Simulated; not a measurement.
# Ge2Hf2Al8, PBEsol with spin-orbit coupling: a self-consistent calculation at fixed positions

Program: an electronic-structure code (development build), plane waves with its own PAW datasets. The cell is a known structure type with other elements put in, at an estimated volume. It was generated, and needn't be a real material.

## Input

Lengths are in Å, energies in eV and positions fractional. Keys for the starting density, mixing and convergence are left out.

```yaml
crystal:
  lattice:
    - [0.0, 5.429911, 0.0]
    - [5.429911, 0.0, 0.0]
    - [2.714956, 2.714956, -5.861557]
  atoms:
    - { symbol: Ge, position: [0.0, 0.0, 0.0] }
    - { symbol: Ge, position: [0.75, 0.25, 0.5] }
    - { symbol: Hf, position: [0.5, 0.5, 0.0] }
    - { symbol: Hf, position: [0.25, 0.75, 0.5] }
    - { symbol: Al, position: [0.257, 0.3509, 0.8338] }
    - { symbol: Al, position: [0.1009, 0.1592, 0.3338] }
    - { symbol: Al, position: [0.9092, 0.8153, 0.8338] }
    - { symbol: Al, position: [0.5653, 0.507, 0.3338] }
    - { symbol: Al, position: [0.493, 0.8991, 0.6662] }
    - { symbol: Al, position: [0.6491, 0.0908, 0.1662] }
    - { symbol: Al, position: [0.8408, 0.4347, 0.6662] }
    - { symbol: Al, position: [0.1847, 0.743, 0.1662] }
kpoints:
  mp_grid: { grid: [4, 4, 3], shift: [0.5, 0.5, 0.0] }
magnetization:
  noncollinear: true
  spin_orbit: true
scf:
  occupations: { method: fermi_dirac }
hamiltonian:
  pseudopotentials: { kind: paw_fr }
  xc: pbesol
basis:
  ecutwfc: 420
```

## Result

- Free energy: -43913.1015 eV per cell, -3659.4251 eV per atom (its zero depends on the PAW datasets)
- Energy extrapolated to zero smearing: -43912.9653 eV per cell
- Valence electrons: 104
- k-points at the start of the run: 24
- Spin: spinor wavefunctions, with every site's spin moment under 0.01 μB

Electrons near each atom are the smooth valence density's integral over a sphere (radii in Å: Ge 1.40, Hf 1.40, Al 1.40). The spheres may overlap, only waves up to 11 Å⁻¹ are summed, and the values aren't ionic charges.

| Atom | Electrons |
|---|---|
| Ge 1 | 14.30 |
| Ge 2 | 14.30 |
| Hf 3 | 25.04 |
| Hf 4 | 25.04 |
| Al 5 | 3.00 |
| Al 6 | 3.00 |
| Al 7 | 3.00 |
| Al 8 | 3.00 |
| Al 9 | 3.00 |
| Al 10 | 3.00 |
| Al 11 | 3.00 |
| Al 12 | 3.00 |

Long-wave Fourier components of the smooth valence density, as its integral over the cell times exp(-iG·r), in electrons:

| h k l | d, Å | Re | Im |
|---|---|---|---|
| 0 1 1 | 4.927 | -10.1 | -10.1 |
| 1 0 1 | 4.927 | -10.1 | 10.1 |
| 0 1 0 | 4.927 | -10.1 | 10.1 |
| 1 0 0 | 4.927 | -10.1 | -10.1 |
| 1 -1 1 | 3.212 | 56.8 | 0.00 |
| 1 -1 -1 | 3.212 | 56.8 | 0.00 |
| 1 1 0 | 3.212 | 56.8 | 0.00 |
| 1 1 2 | 3.212 | 56.8 | 0.00 |
| 1 0 2 | 3.172 | -7.34 | -7.34 |
| 0 1 2 | 3.172 | -7.34 | 7.34 |
| 0 1 -1 | 3.172 | -7.34 | -7.34 |
| 1 0 -1 | 3.172 | -7.34 | 7.34 |
| 0 0 2 | 2.931 | 52.0 | 0.00 |
| 0 2 1 | 2.715 | 49.1 | 0.00 |

This state isn't known to be the ground state.
